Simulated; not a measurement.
# In2N2Ge4Zr2, r2SCAN: a self-consistent calculation at fixed positions

Program: an electronic-structure code (development build), plane waves with its own PAW datasets. The cell is a stack of two films. It was generated, and needn't be a real material.

## Input

Lengths are in Å, energies in eV and positions fractional. Keys for the starting density, mixing and convergence are left out.

```yaml
crystal:
  lattice:
    - [3.768047, 0.167168, 0.054353]
    - [-0.755638, 3.447205, -0.042872]
    - [0.209141, -0.121733, 14.039255]
  atoms:
    - { symbol: In, position: [0.470051, 0.937511, 0.284663] }
    - { symbol: In, position: [0.799808, 0.63295, 0.109022] }
    - { symbol: "N", position: [0.403464, 0.928869, 0.069149] }
    - { symbol: "N", position: [0.793371, 0.604616, 0.239824] }
    - { symbol: Ge, position: [0.158565, 0.661305, 0.695941] }
    - { symbol: Ge, position: [0.650252, 0.211267, 0.693125] }
    - { symbol: Zr, position: [0.142473, 0.204063, 0.867783] }
    - { symbol: Zr, position: [0.619717, 0.682381, 0.514001] }
    - { symbol: Ge, position: [0.13141, 0.191728, 0.459466] }
    - { symbol: Ge, position: [0.668305, 0.716631, 0.918321] }
kpoints:
  mp_grid: { grid: [5, 5, 2], shift: [0.0, 0.5, 0.5] }
magnetization:
  spin_polarized: false
scf:
  occupations: { method: fermi_dirac }
  lower_state_search: "off"
hamiltonian:
  pseudopotentials: { kind: paw }
  xc: r2scan
basis:
  ecutwfc: 500
```

## Result

- Free energy: -37590.7612 eV per cell, -3759.0761 eV per atom (its zero depends on the PAW datasets)
- Energy extrapolated to zero smearing: -37590.7032 eV per cell
- Valence electrons: 116
- k-points at the start of the run: 25
- Spin: not polarised

Electrons near each atom are the smooth valence density's integral over a sphere (radii in Å: In 1.40, N 1.02, Ge 1.40, Zr 1.40). The spheres may overlap, only waves up to 11 Å⁻¹ are summed, and the values aren't ionic charges.

| Atom | Electrons |
|---|---|
| In 1 | 11.55 |
| In 2 | 11.97 |
| N 3 | 4.62 |
| N 4 | 5.01 |
| Ge 5 | 13.20 |
| Ge 6 | 13.19 |
| Zr 7 | 10.16 |
| Zr 8 | 10.12 |
| Ge 9 | 13.27 |
| Ge 10 | 13.30 |

Long-wave Fourier components of the smooth valence density, as its integral over the cell times exp(-iG·r), in electrons:

| h k l | d, Å | Re | Im |
|---|---|---|---|
| 0 0 1 | 14.033 | -2.58 | 11.3 |
| 0 0 2 | 7.016 | -2.33 | -1.33 |
| 0 0 3 | 4.678 | -1.44 | -1.44 |
| 1 0 0 | 3.716 | -7.35 | 8.69 |
| 1 0 1 | 3.614 | 1.87 | 17.0 |
| 1 0 -1 | 3.570 | -6.12 | 7.20 |
| 0 0 4 | 3.508 | 4.74 | 22.5 |
| 0 1 0 | 3.477 | 0.20 | 12.3 |
| 0 1 -1 | 3.390 | -11.5 | 20.1 |
| 0 1 1 | 3.360 | 4.24 | 8.20 |
| 1 0 2 | 3.318 | 12.4 | 2.15 |
| 1 0 -2 | 3.250 | -5.54 | 0.35 |
| 0 1 -2 | 3.139 | -8.88 | -9.10 |
| 0 1 2 | 3.092 | 6.92 | 10.8 |

This state isn't known to be the ground state.
